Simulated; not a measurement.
# TeCu2Na2O6, a composed functional: a self-consistent calculation at fixed positions

Program: an electronic-structure code (development build), plane waves with its own PAW datasets. The cell is a slab in vacuum. It was generated, and needn't be a real material.

## Input

Lengths are in Å, energies in eV and positions fractional. Keys for the starting density, mixing and convergence are left out.

```yaml
crystal:
  lattice:
    - [6.059775, 0.0, 0.0]
    - [1.161827, 5.09277, 0.0]
    - [0.0, 0.0, 16.616062]
  atoms:
    - { symbol: Te, position: [0.195083, 0.671239, 0.192448] }
    - { symbol: Cu, position: [0.010758, 0.647604, 0.01316] }
    - { symbol: Cu, position: [0.104247, 0.163383, 0.10195] }
    - { symbol: Na, position: [0.641682, 0.938525, 0.144531] }
    - { symbol: Na, position: [0.742725, 0.401605, 0.241688] }
    - { symbol: O, position: [0.995731, 0.013161, 0.20086] }
    - { symbol: O, position: [0.311585, 0.805236, 0.094969] }
    - { symbol: O, position: [0.396923, 0.326588, 0.185306] }
    - { symbol: O, position: [0.806945, 0.994766, 0.019877] }
    - { symbol: O, position: [0.964204, 0.541971, 0.128411] }
    - { symbol: O, position: [0.428926, 0.806117, 0.258007] }
kpoints:
  mp_grid: { grid: [3, 4, 1], shift: [0.5, 0.0, 0.0] }
magnetization:
  spin_polarized: false
scf:
  occupations: { method: gaussian, width: 0.0148 }
  lower_state_search: "off"
hamiltonian:
  pseudopotentials: { kind: paw }
  xc: { exchange: r2scan, correlation: pbe }
basis:
  ecutwfc: 500
```

## Result

- Free energy: -26634.4076 eV per cell, -2421.3098 eV per atom (its zero depends on the PAW datasets)
- Energy extrapolated to zero smearing: -26634.4076 eV per cell
- Valence electrons: 108
- k-points at the start of the run: 7
- Spin: not polarised

Electrons near each atom are the smooth valence density's integral over a sphere (radii in Å: Te 1.40, Cu 1.40, Na 1.40, O 0.95). The spheres may overlap, only waves up to 11 Å⁻¹ are summed, and the values aren't ionic charges.

| Atom | Electrons |
|---|---|
| Te 1 | 14.76 |
| Cu 2 | 18.24 |
| Cu 3 | 18.48 |
| Na 4 | 8.38 |
| Na 5 | 8.25 |
| O 6 | 5.73 |
| O 7 | 5.68 |
| O 8 | 5.64 |
| O 9 | 5.42 |
| O 10 | 5.71 |
| O 11 | 5.55 |

Long-wave Fourier components of the smooth valence density, as its integral over the cell times exp(-iG·r), in electrons:

| h k l | d, Å | Re | Im |
|---|---|---|---|
| 0 0 1 | 16.616 | 64.1 | -68.7 |
| 0 0 2 | 8.308 | -5.28 | -58.9 |
| 1 0 0 | 5.908 | 31.2 | -14.4 |
| 1 0 1 | 5.567 | 18.7 | -17.2 |
| 1 0 -1 | 5.567 | 42.6 | -0.48 |
| 0 0 3 | 5.539 | -18.3 | -10.1 |
| 0 1 0 | 5.093 | 0.93 | 15.3 |
| 0 1 1 | 4.869 | 7.72 | 9.22 |
| 0 1 -1 | 4.869 | -1.76 | 11.5 |
| 1 0 2 | 4.815 | 7.93 | -14.6 |
| 1 0 -2 | 4.815 | 38.3 | 21.2 |
| 1 1 0 | 4.368 | 0.59 | 5.13 |
| 0 1 2 | 4.342 | 2.50 | -2.30 |
| 0 1 -2 | 4.342 | 3.14 | 13.3 |

This state isn't known to be the ground state.
